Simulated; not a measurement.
# InAuTi, r2SCAN: a self-consistent calculation at fixed positions

Program: an electronic-structure code (development build), plane waves with its own PAW datasets. The system is an isolated atom, molecule or cluster in a periodic box.

## Input

Lengths are in Å, energies in eV and positions fractional. Keys for the starting density, mixing and convergence are left out.

```yaml
crystal:
  lattice:
    - [11.276758, 0.0, 0.0]
    - [0.0, 11.548504, 0.0]
    - [0.0, 0.0, 11.348681]
  atoms:
    - { symbol: In, position: [0.40336955, 0.393877953, 0.599186822] }
    - { symbol: Au, position: [0.48718382, 0.606122047, 0.543609369] }
    - { symbol: Ti, position: [0.59663045, 0.440972279, 0.400813178], spin: 1 }
kpoints:
  mp_grid: { grid: [1, 1, 1], shift: [0.0, 0.0, 0.0] }
magnetization:
  spin_polarized: true
scf:
  occupations: { method: gaussian, width: 0.1858 }
hamiltonian:
  pseudopotentials: { kind: paw }
  xc: r2scan
basis:
  ecutwfc: 500
```

## Result

- Free energy: -21273.9525 eV per cell, -7091.3175 eV per atom (its zero depends on the PAW datasets)
- Energy extrapolated to zero smearing: -21273.9523 eV per cell
- Valence electrons: 44
- k-points at the start of the run: 1
- Spin: collinear
- Total spin moment of the cell: about 4.0 μB

Electrons near each atom are the smooth valence density's integral over a sphere (radii in Å: In 1.40, Au 1.40, Ti 1.40). The spheres may overlap, only waves up to 11 Å⁻¹ are summed, and the values aren't ionic charges. The spin moments are the program's own, from other spheres that don't overlap.

| Atom | Electrons | Spin moment, μB |
|---|---|---|
| In 1 | 11.31 | 0.08 |
| Au 2 | 17.80 | 0.05 |
| Ti 3 | 10.57 | 2.19 |

Long-wave Fourier components of the smooth valence density, as its integral over the cell times exp(-iG·r), in electrons:

| h k l | d, Å | Re | Im |
|---|---|---|---|
| 0 1 0 | 11.549 | -34.8 | -0.36 |
| 0 0 1 | 11.349 | -37.1 | 5.62 |
| 1 0 0 | 11.277 | -37.9 | -2.11 |
| 0 1 1 | 8.095 | 28.3 | -4.77 |
| 0 1 -1 | 8.095 | 30.3 | 1.90 |
| 1 1 0 | 8.068 | 28.9 | -1.04 |
| 1 -1 0 | 8.068 | 31.0 | 2.37 |
| 1 0 1 | 7.999 | 40.1 | -3.42 |
| 1 0 -1 | 7.999 | 24.4 | 6.99 |
| 1 1 1 | 6.576 | -29.8 | 2.14 |
| 1 1 -1 | 6.576 | -19.7 | 2.52 |
| 1 -1 1 | 6.576 | -33.8 | 3.04 |
| 1 -1 -1 | 6.576 | -18.4 | -10.2 |
| 0 2 0 | 5.774 | 13.9 | 1.17 |

This state isn't known to be the ground state.
